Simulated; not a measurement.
# Y2Se6Ag2Ba2, r2SCAN: a self-consistent calculation at fixed positions

Program: an electronic-structure code (development build), plane waves with its own PAW datasets. The cell is disordered. It was generated, and needn't be a real material.

## Input

Lengths are in Å, energies in eV and positions fractional. Keys for the starting density, mixing and convergence are left out.

```yaml
crystal:
  lattice:
    - [7.248651, 0.255109, 0.225796]
    - [0.255985, 6.699891, -0.251722]
    - [0.037626, -0.063465, 7.408516]
  atoms:
    - { symbol: "Y", position: [0.29008, 0.005093, 0.751902] }
    - { symbol: "Y", position: [0.946244, 0.706547, 0.572914] }
    - { symbol: Se, position: [0.646334, 0.759394, 0.882664] }
    - { symbol: Se, position: [0.493426, 0.057062, 0.136216] }
    - { symbol: Se, position: [0.669763, 0.543398, 0.176846] }
    - { symbol: Se, position: [0.978352, 0.344986, 0.83023] }
    - { symbol: Ag, position: [0.058627, 0.470168, 0.185121] }
    - { symbol: Ag, position: [0.381348, 0.654812, 0.436907] }
    - { symbol: Se, position: [0.471919, 0.368268, 0.926239] }
    - { symbol: Se, position: [0.334449, 0.717594, 0.068722] }
    - { symbol: Ba, position: [0.943639, 0.982025, 0.127569] }
    - { symbol: Ba, position: [0.672441, 0.254094, 0.531194] }
kpoints:
  mp_grid: { grid: [3, 3, 3], shift: [0.0, 0.0, 0.5] }
magnetization:
  spin_polarized: false
scf:
  occupations: { method: cold, width: 0.0176 }
  lower_state_search: "off"
hamiltonian:
  pseudopotentials: { kind: paw }
  xc: r2scan
basis:
  ecutwfc: 500
```

## Result

- Free energy: -67728.4348 eV per cell, -5644.0362 eV per atom (its zero depends on the PAW datasets)
- Energy extrapolated to zero smearing: -67728.4346 eV per cell
- Valence electrons: 176
- k-points at the start of the run: 14
- Spin: not polarised

Electrons near each atom are the smooth valence density's integral over a sphere (radii in Å: Y 1.40, Se 1.40, Ag 1.40, Ba 1.40). The spheres may overlap, only waves up to 11 Å⁻¹ are summed, and the values aren't ionic charges.

| Atom | Electrons |
|---|---|
| Y 1 | 8.70 |
| Y 2 | 8.65 |
| Se 3 | 15.03 |
| Se 4 | 14.95 |
| Se 5 | 14.97 |
| Se 6 | 14.99 |
| Ag 7 | 17.95 |
| Ag 8 | 17.96 |
| Se 9 | 14.98 |
| Se 10 | 15.06 |
| Ba 11 | 7.37 |
| Ba 12 | 7.37 |

Long-wave Fourier components of the smooth valence density, as its integral over the cell times exp(-iG·r), in electrons:

| h k l | d, Å | Re | Im |
|---|---|---|---|
| 0 0 1 | 7.395 | 41.6 | -14.7 |
| 1 0 0 | 7.232 | -24.7 | -3.55 |
| 0 1 0 | 6.684 | -33.6 | 17.5 |
| 1 0 1 | 5.275 | -17.7 | 9.27 |
| 1 1 0 | 5.100 | -2.47 | -18.1 |
| 0 1 -1 | 5.083 | -14.3 | -21.0 |
| 1 0 -1 | 5.072 | -7.31 | -4.11 |
| 0 1 1 | 4.843 | 8.82 | 5.83 |
| 1 -1 0 | 4.737 | -17.6 | 12.5 |
| 1 1 -1 | 4.217 | -24.8 | -3.61 |
| 1 1 1 | 4.180 | -10.9 | -15.2 |
| 1 -1 1 | 4.103 | 9.47 | 18.3 |
| 1 -1 -1 | 3.884 | -0.67 | -12.2 |
| 0 0 2 | 3.698 | 2.18 | -10.1 |

This state isn't known to be the ground state.
